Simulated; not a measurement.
# Ni4As4Se4, PBE: a self-consistent calculation at fixed positions

Program: an electronic-structure code (development build), plane waves with its own PAW datasets. The cell is strained, with displaced atoms. It was generated, and needn't be a real material.

## Input

Lengths are in Å, energies in eV and positions fractional. Keys for the starting density, mixing and convergence are left out.

```yaml
crystal:
  lattice:
    - [5.893984, 0.046099, -0.025621]
    - [0.046099, 5.785536, -0.035009]
    - [-0.025621, -0.035009, 5.766898]
  atoms:
    - { symbol: Ni, position: [0.981883, 0.967268, 0.000281] }
    - { symbol: Ni, position: [0.521745, 0.007678, 0.477217] }
    - { symbol: Ni, position: [0.507096, 0.504528, 0.982818] }
    - { symbol: Ni, position: [0.022042, 0.500957, 0.495928] }
    - { symbol: As, position: [0.625593, 0.630993, 0.666384] }
    - { symbol: As, position: [0.883145, 0.418813, 0.11793] }
    - { symbol: As, position: [0.115956, 0.88542, 0.353446] }
    - { symbol: As, position: [0.384739, 0.120222, 0.887457] }
    - { symbol: Se, position: [0.375075, 0.378146, 0.405636] }
    - { symbol: Se, position: [0.105523, 0.617679, 0.911689] }
    - { symbol: Se, position: [0.860873, 0.125288, 0.598058] }
    - { symbol: Se, position: [0.653111, 0.853309, 0.116703] }
kpoints:
  mp_grid: { grid: [3, 3, 3], shift: [0.0, 0.0, 0.5] }
magnetization:
  spin_polarized: false
scf:
  occupations: { method: fermi_dirac }
  lower_state_search: "off"
hamiltonian:
  pseudopotentials: { kind: paw }
  xc: pbe
basis:
  ecutwfc: 420
```

## Result

- Free energy: -64660.3506 eV per cell, -5388.3625 eV per atom (its zero depends on the PAW datasets)
- Energy extrapolated to zero smearing: -64660.2426 eV per cell
- Valence electrons: 196
- k-points at the start of the run: 14
- Spin: not polarised

Electrons near each atom are the smooth valence density's integral over a sphere (radii in Å: Ni 1.38, As 1.40, Se 1.40). The spheres may overlap, only waves up to 11 Å⁻¹ are summed, and the values aren't ionic charges.

| Atom | Electrons |
|---|---|
| Ni 1 | 18.22 |
| Ni 2 | 17.97 |
| Ni 3 | 18.17 |
| Ni 4 | 17.92 |
| As 5 | 14.24 |
| As 6 | 14.37 |
| As 7 | 14.14 |
| As 8 | 13.93 |
| Se 9 | 15.17 |
| Se 10 | 15.52 |
| Se 11 | 15.18 |
| Se 12 | 15.35 |

Long-wave Fourier components of the smooth valence density, as its integral over the cell times exp(-iG·r), in electrons:

| h k l | d, Å | Re | Im |
|---|---|---|---|
| 1 0 0 | 5.893 | 2.50 | 7.05 |
| 0 1 0 | 5.785 | -3.44 | 6.98 |
| 0 0 1 | 5.766 | 4.44 | -2.20 |
| 1 1 0 | 4.161 | -6.57 | 13.0 |
| 1 0 -1 | 4.139 | 4.86 | 9.45 |
| 0 1 -1 | 4.109 | -6.93 | 18.9 |
| 1 0 1 | 4.104 | -0.10 | -2.38 |
| 1 -1 0 | 4.096 | 3.58 | 0.07 |
| 0 1 1 | 4.060 | -1.98 | 9.45 |
| 1 1 -1 | 3.398 | 16.3 | -7.06 |
| 1 1 1 | 3.351 | 21.9 | 0.22 |
| 1 -1 1 | 3.343 | 24.3 | -7.47 |
| 1 -1 -1 | 3.336 | 28.1 | -13.4 |
| 2 0 0 | 2.947 | 52.9 | -4.77 |

This state isn't known to be the ground state.
